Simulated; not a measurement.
# P3H3MgK, r2SCAN: a self-consistent calculation at fixed positions

Program: an electronic-structure code (development build), plane waves with its own PAW datasets. The cell is a stack of two films. It was generated, and needn't be a real material.

## Input

Lengths are in Å, energies in eV and positions fractional. Keys for the starting density, mixing and convergence are left out.

```yaml
crystal:
  lattice:
    - [3.838639, 0.046931, -0.039676]
    - [0.054208, 4.501864, -0.009696]
    - [-0.082937, -0.017547, 8.073176]
  atoms:
    - { symbol: P, position: [0.020212, 0.169748, 0.229174] }
    - { symbol: P, position: [0.694178, 0.511663, 0.338731] }
    - { symbol: P, position: [0.527596, 0.837243, 0.066063] }
    - { symbol: H, position: [0.262422, 0.378898, 0.600304] }
    - { symbol: H, position: [0.816366, 0.326907, 0.836957] }
    - { symbol: H, position: [0.313724, 0.856292, 0.828971] }
    - { symbol: Mg, position: [0.271581, 0.371351, 0.845485] }
    - { symbol: K, position: [0.737324, 0.890142, 0.582989] }
kpoints:
  mp_grid: { grid: [5, 4, 3], shift: [0.5, 0.5, 0.5] }
magnetization:
  spin_polarized: false
scf:
  occupations: { method: fermi_dirac }
  lower_state_search: "off"
hamiltonian:
  pseudopotentials: { kind: paw }
  xc: r2scan
basis:
  ecutwfc: 500
```

## Result

- Free energy: -5790.8746 eV per cell, -723.8593 eV per atom (its zero depends on the PAW datasets)
- Energy extrapolated to zero smearing: -5790.8190 eV per cell
- Valence electrons: 37
- k-points at the start of the run: 30
- Spin: not polarised

Electrons near each atom are the smooth valence density's integral over a sphere (radii in Å: P 1.39, H 0.66, Mg 1.40, K 1.40). The spheres may overlap, only waves up to 11 Å⁻¹ are summed, and the values aren't ionic charges.

| Atom | Electrons |
|---|---|
| P 1 | 4.26 |
| P 2 | 4.33 |
| P 3 | 4.01 |
| H 4 | 0.61 |
| H 5 | 0.67 |
| H 6 | 0.60 |
| Mg 7 | 8.89 |
| K 8 | 7.92 |

Long-wave Fourier components of the smooth valence density, as its integral over the cell times exp(-iG·r), in electrons:

| h k l | d, Å | Re | Im |
|---|---|---|---|
| 0 0 1 | 8.072 | 0.61 | 4.27 |
| 0 1 0 | 4.501 | -1.16 | -2.38 |
| 0 0 2 | 4.036 | -2.41 | 2.35 |
| 0 1 -1 | 3.938 | -5.70 | -2.54 |
| 0 1 1 | 3.924 | -1.75 | -6.46 |
| 1 0 0 | 3.837 | -2.37 | 0.20 |
| 1 0 -1 | 3.494 | -6.88 | -7.39 |
| 1 0 1 | 3.438 | 4.02 | -10.8 |
| 0 1 -2 | 3.011 | -3.64 | 15.4 |
| 0 1 2 | 2.999 | 11.7 | -3.93 |
| 1 1 0 | 2.956 | -7.41 | 4.11 |
| 1 -1 0 | 2.886 | 8.49 | 9.56 |
| 1 0 -2 | 2.810 | -10.5 | 4.57 |
| 1 1 -1 | 2.792 | 8.57 | 3.87 |

This state isn't known to be the ground state.
